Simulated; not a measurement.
# Y2Os4, r2SCAN: a self-consistent calculation at fixed positions

Program: an electronic-structure code (development build), plane waves with its own PAW datasets. The cell is a known structure type with other elements put in, at an estimated volume. It was generated, and needn't be a real material.

## Input

Lengths are in Å, energies in eV and positions fractional. Keys for the starting density, mixing and convergence are left out.

```yaml
crystal:
  lattice:
    - [0.0, 3.82587, 3.82587]
    - [3.82587, 0.0, 3.82587]
    - [3.82587, 3.82587, 0.0]
  atoms:
    - { symbol: "Y", position: [0.0, 0.0, 0.0] }
    - { symbol: "Y", position: [0.25, 0.25, 0.25] }
    - { symbol: Os, position: [0.625, 0.625, 0.625] }
    - { symbol: Os, position: [0.125, 0.625, 0.625] }
    - { symbol: Os, position: [0.625, 0.625, 0.125] }
    - { symbol: Os, position: [0.625, 0.125, 0.625] }
kpoints:
  mp_grid: { grid: [4, 4, 4], shift: [0.0, 0.0, 0.0] }
magnetization:
  spin_polarized: false
scf:
  occupations: { method: fermi_dirac }
  lower_state_search: "off"
hamiltonian:
  pseudopotentials: { kind: paw }
  xc: r2scan
basis:
  ecutwfc: 500
```

## Result

- Free energy: -53311.6840 eV per cell, -8885.2807 eV per atom (its zero depends on the PAW datasets)
- Energy extrapolated to zero smearing: -53311.5765 eV per cell
- Valence electrons: 86
- k-points at the start of the run: 8
- Spin: not polarised

Electrons near each atom are the smooth valence density's integral over a sphere (radii in Å: Y 1.40, Os 1.40). The spheres may overlap, only waves up to 11 Å⁻¹ are summed, and the values aren't ionic charges.

| Atom | Electrons |
|---|---|
| Y 1 | 8.94 |
| Y 2 | 8.94 |
| Os 3 | 14.91 |
| Os 4 | 14.91 |
| Os 5 | 14.91 |
| Os 6 | 14.91 |

Long-wave Fourier components of the smooth valence density, as the integral over the cell of the density times exp(-iG·r), in electrons:

| h k l | d, Å | Re | Im |
|---|---|---|---|
| 0 1 0 | 4.418 | -9.74 | 9.74 |
| 1 0 0 | 4.418 | -9.74 | 9.74 |
| 0 0 1 | 4.418 | -9.74 | 9.74 |
| 1 1 1 | 4.418 | -9.74 | -9.74 |
| 0 1 -1 | 2.705 | 9.05 | 0.00 |
| 1 0 -1 | 2.705 | 9.05 | 0.00 |
| 1 -1 0 | 2.705 | 9.05 | 0.00 |
| 1 2 1 | 2.705 | 9.05 | 0.00 |
| 2 1 1 | 2.705 | 9.05 | 0.00 |
| 1 1 2 | 2.705 | 9.05 | 0.00 |
| 1 -1 1 | 2.307 | 12.9 | -12.9 |
| 1 -1 -1 | 2.307 | 12.9 | 12.9 |
| 0 2 1 | 2.307 | 12.9 | 12.9 |
| 1 1 -1 | 2.307 | 12.9 | -12.9 |

This state isn't known to be the ground state.
